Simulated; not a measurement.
# CoMoB4, PBE: a self-consistent calculation at fixed positions

Program: an electronic-structure code (development build), plane waves with its own PAW datasets. The cell is a crystal's, with a point defect. It was generated, and needn't be a real material.

## Input

Lengths are in Å, energies in eV and positions fractional. Keys for the starting density, mixing and convergence are left out.

```yaml
crystal:
  lattice:
    - [-0.004932, 0.063232, 3.038212]
    - [3.042284, 0.140226, -0.005031]
    - [1.809844, 6.294717, -1.389941]
  atoms:
    - { symbol: Co, position: [0.824498, 0.160502, 0.6181] }
    - { symbol: Mo, position: [0.484525, 0.043048, 0.997157] }
    - { symbol: B, position: [0.368005, 0.595448, 0.740649] }
    - { symbol: B, position: [0.622594, 0.384898, 0.245308] }
    - { symbol: B, position: [0.951049, 0.537198, 0.895219] }
    - { symbol: B, position: [0.070312, 0.458773, 0.118323] }
kpoints:
  mp_grid: { grid: [6, 6, 3], shift: [0.5, 0.0, 0.5] }
magnetization:
  spin_polarized: false
scf:
  occupations: { method: fermi_dirac, width: 0.0392 }
  lower_state_search: "off"
hamiltonian:
  pseudopotentials: { kind: paw }
  xc: pbe
basis:
  ecutwfc: 420
```

## Result

- Free energy: -10702.3895 eV per cell, -1783.7316 eV per atom (its zero depends on the PAW datasets)
- Energy extrapolated to zero smearing: -10702.3823 eV per cell
- Valence electrons: 43
- k-points at the start of the run: 54
- Spin: not polarised

Electrons near each atom are the smooth valence density's integral over a sphere (radii in Å: Co 1.39, Mo 1.40, B 1.15). The spheres may overlap, only waves up to 11 Å⁻¹ are summed, and the values aren't ionic charges.

| Atom | Electrons |
|---|---|
| Co 1 | 16.71 |
| Mo 2 | 13.70 |
| B 3 | 3.30 |
| B 4 | 3.14 |
| B 5 | 4.08 |
| B 6 | 3.98 |

Long-wave Fourier components of the smooth valence density, as its integral over the cell times exp(-iG·r), in electrons:

| h k l | d, Å | Re | Im |
|---|---|---|---|
| 0 0 1 | 6.232 | 4.14 | 10.6 |
| 0 0 2 | 3.116 | 6.71 | -12.7 |
| 0 1 1 | 3.011 | 5.47 | 10.3 |
| 1 0 0 | 2.979 | -1.19 | 10.1 |
| 1 0 -1 | 2.922 | -3.32 | -12.5 |
| 0 1 0 | 2.886 | 9.04 | -12.6 |
| 0 1 2 | 2.564 | -2.20 | -8.14 |
| 1 0 1 | 2.502 | -14.3 | -4.71 |
| 1 0 -2 | 2.404 | -13.0 | 5.33 |
| 0 1 -1 | 2.349 | -5.31 | 1.02 |
| 1 -1 -1 | 2.152 | 4.84 | -4.69 |
| 1 1 0 | 2.139 | 5.00 | 2.09 |
| 1 1 1 | 2.084 | -13.7 | 6.80 |
| 0 0 3 | 2.077 | 9.99 | 8.04 |

This state isn't known to be the ground state.
